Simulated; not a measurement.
# H2B2La, PBE: a self-consistent calculation at fixed positions

Program: an electronic-structure code (development build), plane waves with its own PAW datasets. The cell is a known structure type with other elements put in, at an estimated volume. It was generated, and needn't be a real material.

## Input

Lengths are in Å, energies in eV and positions fractional. Keys for the starting density, mixing and convergence are left out.

```yaml
crystal:
  lattice:
    - [0.0, 3.570423, 0.0]
    - [3.570423, 0.0, 0.0]
    - [1.785212, 1.785212, -4.422503]
  atoms:
    - { symbol: H, position: [0.75, 0.25, 0.5] }
    - { symbol: H, position: [0.25, 0.75, 0.5] }
    - { symbol: B, position: [0.378, 0.378, 0.244] }
    - { symbol: B, position: [0.622, 0.622, 0.756] }
    - { symbol: La, position: [0.0, 0.0, 0.0] }
kpoints:
  mp_grid: { grid: [5, 5, 4], shift: [0.0, 0.0, 0.5] }
magnetization:
  spin_polarized: false
scf:
  occupations: { method: gaussian, width: 0.0884 }
  lower_state_search: "off"
hamiltonian:
  pseudopotentials: { kind: paw }
  xc: pbe
basis:
  ecutwfc: 420
```

## Result

- Free energy: -6588.9802 eV per cell, -1317.7960 eV per atom (its zero depends on the PAW datasets)
- Energy extrapolated to zero smearing: -6588.9700 eV per cell
- Valence electrons: 19
- k-points at the start of the run: 30
- Spin: not polarised

Electrons near each atom are the smooth valence density's integral over a sphere (radii in Å: H 0.66, B 1.15, La 1.40). The spheres may overlap, only waves up to 11 Å⁻¹ are summed, and the values aren't ionic charges.

| Atom | Electrons |
|---|---|
| H 1 | 0.51 |
| H 2 | 0.51 |
| B 3 | 2.43 |
| B 4 | 2.43 |
| La 5 | 8.38 |

Long-wave Fourier components of the smooth valence density, as its integral over the cell times exp(-iG·r), in electrons:

| h k l | d, Å | Re | Im |
|---|---|---|---|
| 0 0 1 | 4.423 | 5.25 | 0.00 |
| 0 1 1 | 3.311 | 2.44 | 0.00 |
| 1 0 1 | 3.311 | 2.44 | 0.00 |
| 0 1 0 | 3.311 | 2.44 | 0.00 |
| 1 0 0 | 3.311 | 2.44 | 0.00 |
| 1 1 1 | 2.525 | 3.59 | 0.00 |
| 1 -1 0 | 2.525 | 3.60 | 0.00 |
| 0 1 2 | 2.273 | 3.04 | 0.00 |
| 0 1 -1 | 2.273 | 3.04 | 0.00 |
| 1 0 2 | 2.273 | 3.04 | 0.00 |
| 1 0 -1 | 2.273 | 3.04 | 0.00 |
| 0 0 2 | 2.211 | 1.72 | 0.00 |
| 1 1 0 | 2.193 | 2.93 | 0.00 |
| 1 1 2 | 2.193 | 2.93 | 0.00 |

This state isn't known to be the ground state.
